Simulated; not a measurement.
# ErCo2Ga2, r2SCAN: a self-consistent calculation at fixed positions

Program: an electronic-structure code (development build), plane waves with its own PAW datasets. The cell is a known structure type with other elements put in, then strained and with its atoms displaced. It was generated, and needn't be a real material.

## Input

Lengths are in Å, energies in eV and positions fractional. Keys for the starting density, mixing and convergence are left out.

```yaml
crystal:
  lattice:
    - [0.164695, 3.970273, -0.024122]
    - [3.867457, 0.164695, -0.128756]
    - [2.177336, 2.097695, -5.110885]
  atoms:
    - { symbol: Er, position: [0.998629, 0.955935, 0.987204] }
    - { symbol: Co, position: [0.773065, 0.227189, 0.505988] }
    - { symbol: Co, position: [0.235443, 0.724359, 0.501331] }
    - { symbol: Ga, position: [0.383456, 0.369412, 0.236318] }
    - { symbol: Ga, position: [0.614038, 0.653195, 0.754452] }
kpoints:
  mp_grid: { grid: [5, 5, 4], shift: [0.5, 0.5, 0.5] }
magnetization:
  spin_polarized: false
scf:
  occupations: { method: fermi_dirac }
  lower_state_search: standard
hamiltonian:
  pseudopotentials: { kind: paw }
  xc: r2scan
basis:
  ecutwfc: 500
```

## Result

- Free energy: -29940.8683 eV per cell, -5988.1737 eV per atom (its zero depends on the PAW datasets)
- Energy extrapolated to zero smearing: -29940.6356 eV per cell
- Valence electrons: 82
- k-points at the start of the run: 50
- Spin: not polarised

Electrons near each atom are the smooth valence density's integral over a sphere (radii in Å: Er 1.40, Co 1.39, Ga 1.40). The spheres may overlap, only waves up to 11 Å⁻¹ are summed, and the values aren't ionic charges.

| Atom | Electrons |
|---|---|
| Er 1 | 20.03 |
| Co 2 | 17.01 |
| Co 3 | 16.86 |
| Ga 4 | 12.56 |
| Ga 5 | 12.79 |

Long-wave Fourier components of the smooth valence density, as its integral over the cell times exp(-iG·r), in electrons:

| h k l | d, Å | Re | Im |
|---|---|---|---|
| 0 0 1 | 5.026 | -10.7 | 2.23 |
| 1 0 1 | 3.694 | -1.63 | 1.10 |
| 0 1 1 | 3.677 | -0.46 | 6.52 |
| 1 0 0 | 3.674 | 4.47 | -0.07 |
| 0 1 0 | 3.521 | 2.74 | 5.24 |
| 1 1 1 | 2.884 | 6.56 | 1.93 |
| 1 -1 0 | 2.652 | 6.44 | 1.99 |
| 0 1 2 | 2.613 | 20.0 | 5.37 |
| 1 0 2 | 2.568 | 27.3 | 2.68 |
| 1 1 2 | 2.562 | 37.1 | 7.40 |
| 1 0 -1 | 2.548 | 20.7 | -1.14 |
| 0 0 2 | 2.513 | 19.0 | 0.04 |
| 0 1 -1 | 2.451 | 23.9 | 1.22 |
| 1 1 0 | 2.445 | 33.2 | 6.35 |

This state isn't known to be the ground state.
